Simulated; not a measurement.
# SmCo5, PBE: a self-consistent calculation at fixed positions

Program: an electronic-structure code (development build), plane waves with its own PAW datasets. The cell is strained, with displaced atoms. It was generated, and needn't be a real material.

## Input

Lengths are in Å, energies in eV and positions fractional. Keys for the starting density, mixing and convergence are left out.

```yaml
crystal:
  lattice:
    - [4.885861, -0.086996, -0.036108]
    - [-2.518272, 4.355473, 0.055811]
    - [-0.028615, 0.03455, 3.948182]
  atoms:
    - { symbol: Sm, position: [0.959538, 0.023513, 0.994441] }
    - { symbol: Co, position: [0.295559, 0.675618, 0.968631] }
    - { symbol: Co, position: [0.709367, 0.365895, 0.019027] }
    - { symbol: Co, position: [0.489156, 0.998117, 0.527016] }
    - { symbol: Co, position: [0.472423, 0.496125, 0.484216] }
    - { symbol: Co, position: [0.014998, 0.51638, 0.503938] }
kpoints:
  mp_grid: { grid: [4, 4, 5], shift: [0.5, 0.0, 0.0] }
magnetization:
  spin_polarized: false
scf:
  occupations: { method: fermi_dirac }
  lower_state_search: "off"
hamiltonian:
  pseudopotentials: { kind: paw }
  xc: pbe
basis:
  ecutwfc: 420
```

## Result

- Free energy: -33870.3215 eV per cell, -5645.0536 eV per atom (its zero depends on the PAW datasets)
- Energy extrapolated to zero smearing: -33869.8346 eV per cell
- Valence electrons: 101
- k-points at the start of the run: 40
- Spin: not polarised

Electrons near each atom are the smooth valence density's integral over a sphere (radii in Å: Sm 1.40, Co 1.39). The spheres may overlap, only waves up to 11 Å⁻¹ are summed, and the values aren't ionic charges.

| Atom | Electrons |
|---|---|
| Sm 1 | 13.85 |
| Co 2 | 17.16 |
| Co 3 | 16.97 |
| Co 4 | 16.96 |
| Co 5 | 16.84 |
| Co 6 | 17.21 |

Long-wave Fourier components of the smooth valence density, as its integral over the cell times exp(-iG·r), in electrons:

| h k l | d, Å | Re | Im |
|---|---|---|---|
| 1 -1 0 | 4.314 | -22.8 | 3.59 |
| 0 1 0 | 4.309 | -19.3 | 1.74 |
| 1 0 0 | 4.186 | -11.0 | -1.86 |
| 0 0 1 | 3.947 | -3.36 | 2.82 |
| 1 -1 -1 | 2.943 | 7.20 | 4.67 |
| 0 1 1 | 2.936 | 3.76 | 2.51 |
| 0 1 -1 | 2.886 | 10.3 | -3.88 |
| 1 -1 1 | 2.882 | 1.62 | -4.00 |
| 1 0 -1 | 2.877 | 9.81 | 7.06 |
| 1 0 1 | 2.866 | 17.0 | 5.83 |
| 1 -2 0 | 2.515 | 16.5 | 8.50 |
| 2 -1 0 | 2.442 | 14.8 | 4.94 |
| 1 1 0 | 2.439 | 16.4 | 1.13 |
| 2 -2 0 | 2.157 | 30.6 | 7.61 |

This state isn't known to be the ground state.
